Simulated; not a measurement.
# As2Ag6Se6, PBE: a self-consistent calculation at fixed positions

Program: an electronic-structure code (development build), plane waves with its own PAW datasets. The cell is strained, with displaced atoms. It was generated, and needn't be a real material.

## Input

Lengths are in Å, energies in eV and positions fractional. Keys for the starting density, mixing and convergence are left out.

```yaml
crystal:
  lattice:
    - [5.597654, 3.132194, 2.892513]
    - [-5.519617, 3.182047, 2.685817]
    - [0.082193, -6.389832, 2.873613]
  atoms:
    - { symbol: As, position: [0.991715, 0.022761, 0.005718] }
    - { symbol: As, position: [0.506144, 0.516689, 0.50505] }
    - { symbol: Ag, position: [0.47301, 0.275449, 0.910034] }
    - { symbol: Ag, position: [0.911306, 0.493485, 0.290469] }
    - { symbol: Ag, position: [0.284013, 0.92919, 0.474659] }
    - { symbol: Ag, position: [0.432701, 0.786611, 0.997282] }
    - { symbol: Ag, position: [0.786948, 0.974684, 0.418219] }
    - { symbol: Ag, position: [0.975547, 0.411243, 0.784231] }
    - { symbol: Se, position: [0.567104, 0.238996, 0.27125] }
    - { symbol: Se, position: [0.27044, 0.580673, 0.243634] }
    - { symbol: Se, position: [0.262941, 0.276586, 0.590603] }
    - { symbol: Se, position: [0.78482, 0.73694, 0.081229] }
    - { symbol: Se, position: [0.747719, 0.085744, 0.774254] }
    - { symbol: Se, position: [0.075513, 0.782699, 0.73649] }
kpoints:
  mp_grid: { grid: [3, 3, 3], shift: [0.5, 0.0, 0.5] }
magnetization:
  spin_polarized: false
scf:
  occupations: { method: fermi_dirac }
  lower_state_search: "off"
hamiltonian:
  pseudopotentials: { kind: paw }
  xc: pbe
basis:
  ecutwfc: 420
```

## Result

- Free energy: -88069.9440 eV per cell, -6290.7103 eV per atom (its zero depends on the PAW datasets)
- Energy extrapolated to zero smearing: -88069.9422 eV per cell
- Valence electrons: 240
- k-points at the start of the run: 14
- Spin: not polarised

Electrons near each atom are the smooth valence density's integral over a sphere (radii in Å: As 1.40, Ag 1.40, Se 1.40). The spheres may overlap, only waves up to 11 Å⁻¹ are summed, and the values aren't ionic charges.

| Atom | Electrons |
|---|---|
| As 1 | 14.10 |
| As 2 | 14.09 |
| Ag 3 | 18.12 |
| Ag 4 | 18.09 |
| Ag 5 | 18.18 |
| Ag 6 | 18.00 |
| Ag 7 | 18.09 |
| Ag 8 | 18.12 |
| Se 9 | 15.13 |
| Se 10 | 15.15 |
| Se 11 | 15.30 |
| Se 12 | 15.18 |
| Se 13 | 15.29 |
| Se 14 | 15.04 |

Long-wave Fourier components of the smooth valence density, as its integral over the cell times exp(-iG·r), in electrons:

| h k l | d, Å | Re | Im |
|---|---|---|---|
| 1 0 0 | 6.407 | -1.16 | 2.03 |
| 0 0 1 | 6.381 | -0.84 | -0.92 |
| 0 1 0 | 6.226 | 1.96 | -0.93 |
| 1 -1 0 | 5.556 | -8.09 | -2.51 |
| 0 1 -1 | 5.543 | -18.1 | -3.19 |
| 1 0 -1 | 5.502 | -10.3 | 0.55 |
| 1 -1 1 | 4.262 | -1.73 | 6.51 |
| 1 1 -1 | 4.124 | -0.56 | -3.13 |
| 1 -1 -1 | 4.121 | -0.25 | 2.88 |
| 1 0 1 | 3.928 | 11.2 | 28.7 |
| 1 1 0 | 3.837 | 7.80 | 26.9 |
| 0 1 1 | 3.831 | 18.1 | 23.7 |
| 2 -1 0 | 3.376 | -25.8 | 11.2 |
| 0 1 -2 | 3.363 | 21.3 | 13.9 |

This state isn't known to be the ground state.
